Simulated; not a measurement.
# Pd4F8, LDA: a self-consistent calculation at fixed positions

Program: an electronic-structure code (development build), plane waves with its own PAW datasets. The cell matches entry 1008246 of the Crystallography Open Database, at 0.989 times its volume per atom.

## Input

Lengths are in Å, energies in eV and positions fractional. Keys for the starting density, mixing and convergence are left out.

```yaml
crystal:
  lattice:
    - [5.30940938, 0.0, 0.0]
    - [0.0, 5.30940938, 0.0]
    - [0.0, 0.0, 5.30940938]
  atoms:
    - { symbol: Pd, position: [0.0, 0.0, 0.0] }
    - { symbol: Pd, position: [0.5, 0.0, 0.5] }
    - { symbol: Pd, position: [0.5, 0.5, 0.0] }
    - { symbol: Pd, position: [0.0, 0.5, 0.5] }
    - { symbol: F, position: [0.344, 0.344, 0.344] }
    - { symbol: F, position: [0.156, 0.656, 0.844] }
    - { symbol: F, position: [0.844, 0.156, 0.656] }
    - { symbol: F, position: [0.656, 0.844, 0.156] }
    - { symbol: F, position: [0.658, 0.658, 0.658] }
    - { symbol: F, position: [0.842, 0.342, 0.158] }
    - { symbol: F, position: [0.158, 0.842, 0.342] }
    - { symbol: F, position: [0.342, 0.158, 0.842] }
kpoints:
  mp_grid: { grid: [4, 4, 4], shift: [0.0, 0.0, 0.0] }
magnetization:
  spin_polarized: false
scf:
  occupations: { method: tetrahedron }
  lower_state_search: "off"
hamiltonian:
  pseudopotentials: { kind: paw }
  xc: lda
basis:
  ecutwfc: 420
```

## Result

- Free energy: -33718.0112 eV per cell, -2809.8343 eV per atom (its zero depends on the PAW datasets)
- Valence electrons: 128
- k-points at the start of the run: 11
- Spin: not polarised

Electrons near each atom are the smooth valence density's integral over a sphere (radii in Å: Pd 1.40, F 0.96). The spheres may overlap, only waves up to 11 Å⁻¹ are summed, and the values aren't ionic charges.

| Atom | Electrons |
|---|---|
| Pd 1 | 17.01 |
| Pd 2 | 17.01 |
| Pd 3 | 17.01 |
| Pd 4 | 17.01 |
| F 5 | 6.62 |
| F 6 | 6.62 |
| F 7 | 6.62 |
| F 8 | 6.62 |
| F 9 | 6.62 |
| F 10 | 6.62 |
| F 11 | 6.62 |
| F 12 | 6.62 |

Long-wave Fourier components of the smooth valence density, as the integral over the cell of the density times exp(-iG·r), in electrons:

| h k l | d, Å | Re | Im |
|---|---|---|---|
| 0 1 1 | 3.754 | 0.00 | 0.12 |
| 0 1 -1 | 3.754 | 0.00 | 0.12 |
| 1 0 1 | 3.754 | 0.00 | 0.12 |
| 1 0 -1 | 3.754 | 0.00 | -0.12 |
| 1 1 0 | 3.754 | 0.00 | 0.12 |
| 1 -1 0 | 3.754 | 0.00 | 0.12 |
| 1 1 1 | 3.065 | 39.4 | -0.32 |
| 1 1 -1 | 3.065 | 39.4 | 0.32 |
| 1 -1 1 | 3.065 | 39.4 | 0.32 |
| 1 -1 -1 | 3.065 | 39.4 | -0.32 |
| 0 0 2 | 2.655 | 25.9 | 0.00 |
| 0 2 0 | 2.655 | 25.9 | 0.00 |
| 2 0 0 | 2.655 | 25.9 | 0.00 |
| 0 1 2 | 2.374 | 0.00 | -0.28 |

This state isn't known to be the ground state.
